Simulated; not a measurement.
# Nd2Rh4, PBEsol: a self-consistent calculation at fixed positions

Program: an electronic-structure code (development build), plane waves with its own PAW datasets. The cell is strained, with displaced atoms. It was generated, and needn't be a real material.

## Input

Lengths are in Å, energies in eV and positions fractional. Keys for the starting density, mixing and convergence are left out.

```yaml
crystal:
  lattice:
    - [-0.030302, 3.708769, 3.709986]
    - [3.723455, -0.037326, 3.71701]
    - [3.703468, 3.695806, -0.017339]
  atoms:
    - { symbol: Nd, position: [0.979109, 0.971501, 0.030438], spin: 3.0 }
    - { symbol: Nd, position: [0.239883, 0.218215, 0.259261], spin: 3.0 }
    - { symbol: Rh, position: [0.625767, 0.629077, 0.636346], spin: 1.0 }
    - { symbol: Rh, position: [0.128377, 0.627868, 0.646858], spin: 1.0 }
    - { symbol: Rh, position: [0.634702, 0.645301, 0.105117], spin: 1.0 }
    - { symbol: Rh, position: [0.640046, 0.127012, 0.607953], spin: 1.0 }
kpoints:
  mp_grid: { grid: [4, 4, 4], shift: [0.0, 0.0, 0.0] }
magnetization:
  spin_polarized: true
scf:
  occupations: { method: methfessel_paxton, width: 0.166 }
hamiltonian:
  pseudopotentials: { kind: paw }
  xc: pbesol
basis:
  ecutwfc: 420
```

## Result

- Free energy: -39829.4743 eV per cell, -6638.2457 eV per atom (its zero depends on the PAW datasets)
- Energy extrapolated to zero smearing: -39829.4803 eV per cell
- Valence electrons: 96
- k-points at the start of the run: 36
- Spin: collinear
- Total spin moment of the cell: about 5.7 μB

Electrons near each atom are the smooth valence density's integral over a sphere (radii in Å: Nd 1.40, Rh 1.40). The spheres may overlap, only waves up to 11 Å⁻¹ are summed, and the values aren't ionic charges. The spin moments are the program's own, from other spheres that don't overlap.

| Atom | Electrons | Spin moment, μB |
|---|---|---|
| Nd 1 | 11.78 | 3.05 |
| Nd 2 | 11.76 | 3.08 |
| Rh 3 | 16.50 | -0.20 |
| Rh 4 | 16.51 | -0.19 |
| Rh 5 | 16.53 | -0.20 |
| Rh 6 | 16.49 | -0.19 |

Long-wave Fourier components of the smooth valence density, as the integral over the cell of the density times exp(-iG·r), in electrons:

| h k l | d, Å | Re | Im |
|---|---|---|---|
| 0 1 0 | 4.325 | -6.31 | 13.0 |
| 1 0 0 | 4.314 | -7.73 | 12.2 |
| 0 0 1 | 4.294 | -8.13 | 9.91 |
| 1 1 1 | 4.267 | -12.8 | -7.26 |
| 0 1 1 | 3.728 | -4.21 | -1.13 |
| 1 1 0 | 3.722 | -1.00 | 0.53 |
| 1 0 1 | 3.721 | 0.38 | -0.69 |
| 1 -1 0 | 2.652 | 10.9 | 0.64 |
| 0 1 -1 | 2.640 | 10.6 | 8.48 |
| 1 0 -1 | 2.638 | 10.5 | 1.79 |
| 1 2 1 | 2.630 | 9.80 | 1.45 |
| 2 1 1 | 2.623 | 10.5 | 3.60 |
| 1 1 2 | 2.616 | 10.2 | -0.44 |
| 1 -1 -1 | 2.256 | 16.6 | 14.6 |

This state isn't known to be the ground state. An open f shell has many self-consistent states, and a run often ends in a higher one.
